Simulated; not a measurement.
# Cu4SnMo, r2SCAN: a self-consistent calculation at fixed positions

Program: an electronic-structure code (development build), plane waves with its own PAW datasets. The cell is a known structure type with other elements put in, then strained and with its atoms displaced. It was generated, and needn't be a real material.

## Input

Lengths are in Å, energies in eV and positions fractional. Keys for the starting density, mixing and convergence are left out.

```yaml
crystal:
  lattice:
    - [0.073609, 3.568168, 3.55729]
    - [3.541597, 0.040088, 3.590811]
    - [3.555613, 3.615705, 0.026073]
  atoms:
    - { symbol: Cu, position: [0.601615, 0.618252, 0.632446] }
    - { symbol: Cu, position: [0.123128, 0.632515, 0.643377] }
    - { symbol: Cu, position: [0.622394, 0.585213, 0.111858] }
    - { symbol: Cu, position: [0.640165, 0.162607, 0.610107] }
    - { symbol: Sn, position: [0.011064, 0.023565, 0.992707] }
    - { symbol: Mo, position: [0.224202, 0.255331, 0.235872] }
kpoints:
  mp_grid: { grid: [5, 5, 5], shift: [0.0, 0.0, 0.0] }
magnetization:
  spin_polarized: false
scf:
  occupations: { method: fermi_dirac }
  lower_state_search: "off"
hamiltonian:
  pseudopotentials: { kind: paw }
  xc: r2scan
basis:
  ecutwfc: 500
```

## Result

- Free energy: -37528.6794 eV per cell, -6254.7799 eV per atom (its zero depends on the PAW datasets)
- Energy extrapolated to zero smearing: -37528.5886 eV per cell
- Valence electrons: 104
- k-points at the start of the run: 63
- Spin: not polarised

Electrons near each atom are the smooth valence density's integral over a sphere (radii in Å: Cu 1.40, Sn 1.40, Mo 1.40). The spheres may overlap, only waves up to 11 Å⁻¹ are summed, and the values aren't ionic charges.

| Atom | Electrons |
|---|---|
| Cu 1 | 18.78 |
| Cu 2 | 18.77 |
| Cu 3 | 18.79 |
| Cu 4 | 18.82 |
| Sn 5 | 12.21 |
| Mo 6 | 12.35 |

Long-wave Fourier components of the smooth valence density, as its integral over the cell times exp(-iG·r), in electrons:

| h k l | d, Å | Re | Im |
|---|---|---|---|
| 1 1 1 | 4.151 | -16.4 | -11.9 |
| 0 0 1 | 4.110 | -10.2 | 15.3 |
| 0 1 0 | 4.088 | -18.9 | 6.05 |
| 1 0 0 | 4.037 | -11.8 | 11.7 |
| 1 0 1 | 3.571 | 2.20 | -2.58 |
| 1 1 0 | 3.561 | 12.9 | -3.22 |
| 0 1 1 | 3.511 | -5.19 | -2.25 |
| 1 1 2 | 2.535 | 13.5 | -11.3 |
| 0 1 -1 | 2.525 | 13.8 | 2.12 |
| 1 2 1 | 2.521 | 11.8 | 7.53 |
| 2 1 1 | 2.518 | 11.5 | -0.89 |
| 1 0 -1 | 2.479 | 12.4 | -1.06 |
| 1 -1 0 | 2.473 | 12.4 | -2.61 |
| 2 1 2 | 2.166 | 29.4 | -15.8 |

This state isn't known to be the ground state.
